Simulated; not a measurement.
# Yb4Cd3Au4, PBEsol: a self-consistent calculation at fixed positions

Program: an electronic-structure code (development build), plane waves with its own PAW datasets. The cell is a crystal's, with a point defect. It was generated, and needn't be a real material.

## Input

Lengths are in Å, energies in eV and positions fractional. Keys for the starting density, mixing and convergence are left out.

```yaml
crystal:
  lattice:
    - [7.377187, -0.137832, 0.043025]
    - [-0.081561, 4.340203, -0.039592]
    - [0.051502, -0.08009, 8.731454]
  atoms:
    - { symbol: Yb, position: [0.064471, 0.272029, 0.692802] }
    - { symbol: Yb, position: [0.453865, 0.772585, 0.184594] }
    - { symbol: Yb, position: [0.532799, 0.199636, 0.854377] }
    - { symbol: Yb, position: [0.966538, 0.748814, 0.296326] }
    - { symbol: Cd, position: [0.11313, 0.27115, 0.047439] }
    - { symbol: Cd, position: [0.643404, 0.295959, 0.44434] }
    - { symbol: Cd, position: [0.820235, 0.759407, 0.939922] }
    - { symbol: Au, position: [0.229675, 0.254213, 0.340428] }
    - { symbol: Au, position: [0.233068, 0.763969, 0.862269] }
    - { symbol: Au, position: [0.783494, 0.255884, 0.117745] }
    - { symbol: Au, position: [0.753494, 0.776721, 0.643101] }
kpoints:
  mp_grid: { grid: [3, 4, 2], shift: [0.0, 0.5, 0.5] }
magnetization:
  spin_polarized: false
scf:
  occupations: { method: fermi_dirac }
  lower_state_search: "off"
hamiltonian:
  pseudopotentials: { kind: paw }
  xc: pbesol
basis:
  ecutwfc: 420
```

## Result

- Free energy: -131291.5193 eV per cell, -11935.5927 eV per atom (its zero depends on the PAW datasets)
- Energy extrapolated to zero smearing: -131291.2886 eV per cell
- Valence electrons: 232
- k-points at the start of the run: 12
- Spin: not polarised

Electrons near each atom are the smooth valence density's integral over a sphere (radii in Å: Yb 1.40, Cd 1.40, Au 1.40). The spheres may overlap, only waves up to 11 Å⁻¹ are summed, and the values aren't ionic charges.

| Atom | Electrons |
|---|---|
| Yb 1 | 21.99 |
| Yb 2 | 21.97 |
| Yb 3 | 22.03 |
| Yb 4 | 22.05 |
| Cd 5 | 18.99 |
| Cd 6 | 18.69 |
| Cd 7 | 18.96 |
| Au 8 | 17.87 |
| Au 9 | 17.91 |
| Au 10 | 18.04 |
| Au 11 | 17.84 |

Long-wave Fourier components of the smooth valence density, as its integral over the cell times exp(-iG·r), in electrons:

| h k l | d, Å | Re | Im |
|---|---|---|---|
| 0 0 1 | 8.730 | 30.3 | -7.87 |
| 1 0 0 | 7.373 | 17.7 | 13.1 |
| 1 0 1 | 5.664 | -5.74 | -6.78 |
| 1 0 -1 | 5.602 | 3.84 | -8.08 |
| 0 0 2 | 4.365 | -22.1 | 13.8 |
| 0 1 0 | 4.337 | 3.05 | -14.7 |
| 0 1 -1 | 3.913 | 0.06 | 3.11 |
| 0 1 1 | 3.857 | 15.4 | 14.8 |
| 1 -1 0 | 3.801 | 5.60 | -1.00 |
| 1 0 2 | 3.775 | 10.9 | 7.95 |
| 1 0 -2 | 3.738 | -20.7 | 35.8 |
| 2 0 0 | 3.687 | -2.46 | -21.2 |
| 1 1 0 | 3.679 | -23.3 | 3.15 |
| 1 -1 1 | 3.513 | -16.4 | 16.2 |

This state isn't known to be the ground state.
